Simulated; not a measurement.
# Zn4Se4, a composed functional: a self-consistent calculation at fixed positions

Program: an electronic-structure code (development build), plane waves with its own PAW datasets. The cell is a known structure type with other elements put in, at an estimated volume. It was generated, and needn't be a real material.

## Input

Lengths are in Å, energies in eV and positions fractional. Keys for the starting density, mixing and convergence are left out.

```yaml
crystal:
  lattice:
    - [1.86815, 3.235729, 0.0]
    - [-1.86815, 3.235729, 0.0]
    - [0.0, 0.0, 15.618661]
  atoms:
    - { symbol: Zn, position: [0.33333, 0.33334, 0.157] }
    - { symbol: Zn, position: [0.66666, 0.66667, 0.657] }
    - { symbol: Zn, position: [0.33333, 0.33334, 0.343] }
    - { symbol: Zn, position: [0.66667, 0.66667, 0.843] }
    - { symbol: Se, position: [0.33333, 0.33334, 0.602] }
    - { symbol: Se, position: [0.66666, 0.66667, 0.102] }
    - { symbol: Se, position: [0.33333, 0.33334, 0.898] }
    - { symbol: Se, position: [0.66667, 0.66667, 0.398] }
kpoints:
  mp_grid: { grid: [3, 3, 1], shift: [0, 0, 0] }
magnetization:
  spin_polarized: false
scf:
  occupations: { method: fermi_dirac }
hamiltonian:
  pseudopotentials: { kind: paw }
  xc:
    exchange: hjs_pbesol
    correlation: pbesol
    exx: { coeff: 0.244, omega: 0.164 }
basis:
  ecutwfc: 420
```

## Result

The hybrid ran on the mesh above. Its free energy and density were then corrected to a 6×6×2 mesh, by adding the change that a PBEsol run showed between the two meshes.

- Free energy: -34920.6969 eV per cell, -4365.0871 eV per atom (its zero depends on the PAW datasets)
- Valence electrons: 112
- k-points at the start of the run: 3
- Spin: not polarised

Electrons near each atom are the smooth valence density's integral over a sphere (radii in Å: Zn 1.40, Se 1.40). The spheres may overlap, only waves up to 11 Å⁻¹ are summed, and the values aren't ionic charges.

| Atom | Electrons |
|---|---|
| Zn 1 | 11.51 |
| Zn 2 | 11.51 |
| Zn 3 | 11.51 |
| Zn 4 | 11.51 |
| Se 5 | 15.19 |
| Se 6 | 15.19 |
| Se 7 | 15.19 |
| Se 8 | 15.19 |

Long-wave Fourier components of the smooth valence density, as its integral over the cell times exp(-iG·r), in electrons:

| h k l | d, Å | Re | Im |
|---|---|---|---|
| 0 0 2 | 7.809 | -0.32 | 0.00 |
| 0 0 4 | 3.905 | -68.7 | 0.00 |
| 0 1 0 | 3.236 | -40.3 | 0.00 |
| 1 0 0 | 3.236 | -40.3 | 0.00 |
| 1 1 0 | 3.236 | -40.3 | 0.00 |
| 0 1 1 | 3.168 | -1.42 | 0.00 |
| 0 1 -1 | 3.168 | 1.42 | 0.00 |
| 1 0 1 | 3.168 | -1.42 | 0.00 |
| 1 0 -1 | 3.168 | 1.42 | 0.00 |
| 1 1 1 | 3.168 | 1.42 | 0.00 |
| 1 1 -1 | 3.168 | -1.42 | 0.00 |
| 0 1 2 | 2.989 | 0.39 | 0.00 |
| 0 1 -2 | 2.989 | 0.39 | 0.00 |
| 1 0 2 | 2.989 | 0.39 | 0.00 |

This state isn't known to be the ground state.
